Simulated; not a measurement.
# BCuF4, a composed functional: a self-consistent calculation at fixed positions

Program: an electronic-structure code (development build), plane waves with its own PAW datasets. The cell is a known structure type with other elements put in, at an estimated volume. It was generated, and needn't be a real material.

## Input

Lengths are in Å, energies in eV and positions fractional. Keys for the starting density, mixing and convergence are left out.

```yaml
crystal:
  lattice:
    - [3.23633225, 0.0, 0.0]
    - [0.0, 3.23633225, 0.0]
    - [0.0, 0.0, 5.69460742]
  atoms:
    - { symbol: B, position: [0.5, 0.5, 0.5], spin: 0.0 }
    - { symbol: Cu, position: [0.0, 0.0, 0.0], spin: 1.0 }
    - { symbol: F, position: [0.5, 0.0, 0.0], spin: 0.0 }
    - { symbol: F, position: [0.0, 0.5, 0.0], spin: 0.0 }
    - { symbol: F, position: [0.0, 0.0, 0.2728], spin: 0.0 }
    - { symbol: F, position: [0.0, 0.0, 0.7272], spin: 0.0 }
kpoints:
  mp_grid: { grid: [6, 6, 3], shift: [0, 0, 0] }
magnetization:
  spin_polarized: true
scf:
  occupations: { method: fermi_dirac }
hamiltonian:
  pseudopotentials: { kind: paw }
  xc:
    exchange: hjs_pbesol
    correlation: pbesol
    exx: { coeff: 0.26, omega: 0.171 }
basis:
  ecutwfc: 420
```

## Result

- Free energy: -9948.5730 eV per cell, -1658.0955 eV per atom (its zero depends on the PAW datasets)
- Energy extrapolated to zero smearing: -9948.5691 eV per cell
- Valence electrons: 50
- k-points at the start of the run: 20
- Spin: collinear
- Total spin moment of the cell: about 0.5 μB

Electrons near each atom are the smooth valence density's integral over a sphere (radii in Å: B 1.15, Cu 1.40, F 0.96). The spheres may overlap, only waves up to 11 Å⁻¹ are summed, and the values aren't ionic charges. The spin moments are the program's own, from other spheres that don't overlap.

| Atom | Electrons | Spin moment, μB |
|---|---|---|
| B 1 | 1.63 | 0.03 |
| Cu 2 | 26.02 | 0.32 |
| F 3 | 7.12 | -0.02 |
| F 4 | 7.12 | -0.02 |
| F 5 | 6.96 | 0.07 |
| F 6 | 6.96 | 0.07 |

Long-wave Fourier components of the smooth valence density, as its integral over the cell times exp(-iG·r), in electrons:

| h k l | d, Å | Re | Im |
|---|---|---|---|
| 0 0 1 | 5.695 | 26.4 | 0.00 |
| 0 1 0 | 3.236 | 25.0 | 0.00 |
| 1 0 0 | 3.236 | 25.0 | 0.00 |
| 0 0 2 | 2.847 | 15.3 | 0.00 |
| 0 1 1 | 2.814 | 13.2 | 0.00 |
| 0 1 -1 | 2.814 | 13.2 | 0.00 |
| 1 0 1 | 2.814 | 13.2 | 0.00 |
| 1 0 -1 | 2.814 | 13.2 | 0.00 |
| 1 1 0 | 2.288 | 12.8 | 0.00 |
| 1 -1 0 | 2.288 | 12.8 | 0.00 |
| 0 1 2 | 2.138 | 3.13 | 0.00 |
| 0 1 -2 | 2.138 | 3.13 | 0.00 |
| 1 0 2 | 2.138 | 3.13 | 0.00 |
| 1 0 -2 | 2.138 | 3.13 | 0.00 |

This state isn't known to be the ground state.
